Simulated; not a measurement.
# Ag4Na4O4, a composed functional: a self-consistent calculation at fixed positions

Program: an electronic-structure code (development build), plane waves with its own PAW datasets. The cell matches entry 1509474 of the Crystallography Open Database, at 1.033 times its volume per atom.

## Input

Lengths are in Å, energies in eV and positions fractional. Keys for the starting density, mixing and convergence are left out.

```yaml
crystal:
  lattice:
    - [0.0, 0.0, 4.666611]
    - [4.811148, -4.811148, 2.333306]
    - [4.811148, 4.811148, -2.333306]
  atoms:
    - { symbol: Ag, position: [0.1558, 0.0, 0.3116] }
    - { symbol: Ag, position: [0.1558, 0.6884, 0.0] }
    - { symbol: Ag, position: [0.8442, 0.0, 0.6884] }
    - { symbol: Ag, position: [0.8442, 0.3116, 0.0] }
    - { symbol: Na, position: [0.5, 0.6595, 0.6595] }
    - { symbol: Na, position: [0.1595, 0.3405, 0.6595] }
    - { symbol: Na, position: [0.5, 0.3405, 0.3405] }
    - { symbol: Na, position: [0.8405, 0.6595, 0.3405] }
    - { symbol: O, position: [0.0, 0.3068, 0.3068] }
    - { symbol: O, position: [0.3068, 0.6932, 0.3068] }
    - { symbol: O, position: [0.0, 0.6932, 0.6932] }
    - { symbol: O, position: [0.6932, 0.3068, 0.6932] }
kpoints:
  mp_grid: { grid: [4, 3, 3], shift: [0.5, 0.0, 0.0] }
magnetization:
  spin_polarized: false
scf:
  occupations: { method: fermi_dirac }
  lower_state_search: "off"
hamiltonian:
  pseudopotentials: { kind: paw }
  xc: { exchange: { slater: 0.46, rpbe: 0.54 }, correlation: vwn5 }
basis:
  ecutwfc: 420
```

## Result

- Free energy: -38462.4574 eV per cell, -3205.2048 eV per atom (its zero depends on the PAW datasets)
- Energy extrapolated to zero smearing: -38462.4573 eV per cell
- Valence electrons: 136
- k-points at the start of the run: 12
- Spin: not polarised

Electrons near each atom are the smooth valence density's integral over a sphere (radii in Å: Ag 1.40, Na 1.40, O 0.95). The spheres may overlap, only waves up to 11 Å⁻¹ are summed, and the values aren't ionic charges.

| Atom | Electrons |
|---|---|
| Ag 1 | 18.14 |
| Ag 2 | 18.14 |
| Ag 3 | 18.14 |
| Ag 4 | 18.14 |
| Na 5 | 8.38 |
| Na 6 | 8.38 |
| Na 7 | 8.38 |
| Na 8 | 8.38 |
| O 9 | 5.61 |
| O 10 | 5.61 |
| O 11 | 5.61 |
| O 12 | 5.61 |

Long-wave Fourier components of the smooth valence density, as the integral over the cell of the density times exp(-iG·r), in electrons:

| h k l | d, Å | Re | Im |
|---|---|---|---|
| 0 1 0 | 6.804 | -4.34 | 0.00 |
| 0 0 1 | 6.804 | -4.34 | 0.00 |
| 0 1 1 | 4.811 | -12.4 | 0.00 |
| 0 1 -1 | 4.811 | -12.4 | 0.00 |
| 1 0 0 | 4.199 | 34.0 | 0.00 |
| 1 0 -1 | 4.199 | 34.0 | 0.00 |
| 1 1 0 | 4.199 | 34.0 | 0.00 |
| 1 1 -1 | 4.199 | 34.0 | 0.00 |
| 0 2 0 | 3.402 | -18.5 | 0.00 |
| 0 0 2 | 3.402 | -18.5 | 0.00 |
| 1 2 0 | 3.163 | -8.26 | 0.00 |
| 1 0 1 | 3.163 | -8.26 | 0.00 |
| 1 0 -2 | 3.163 | -8.26 | 0.00 |
| 1 1 1 | 3.163 | -8.26 | 0.00 |

This state isn't known to be the ground state.
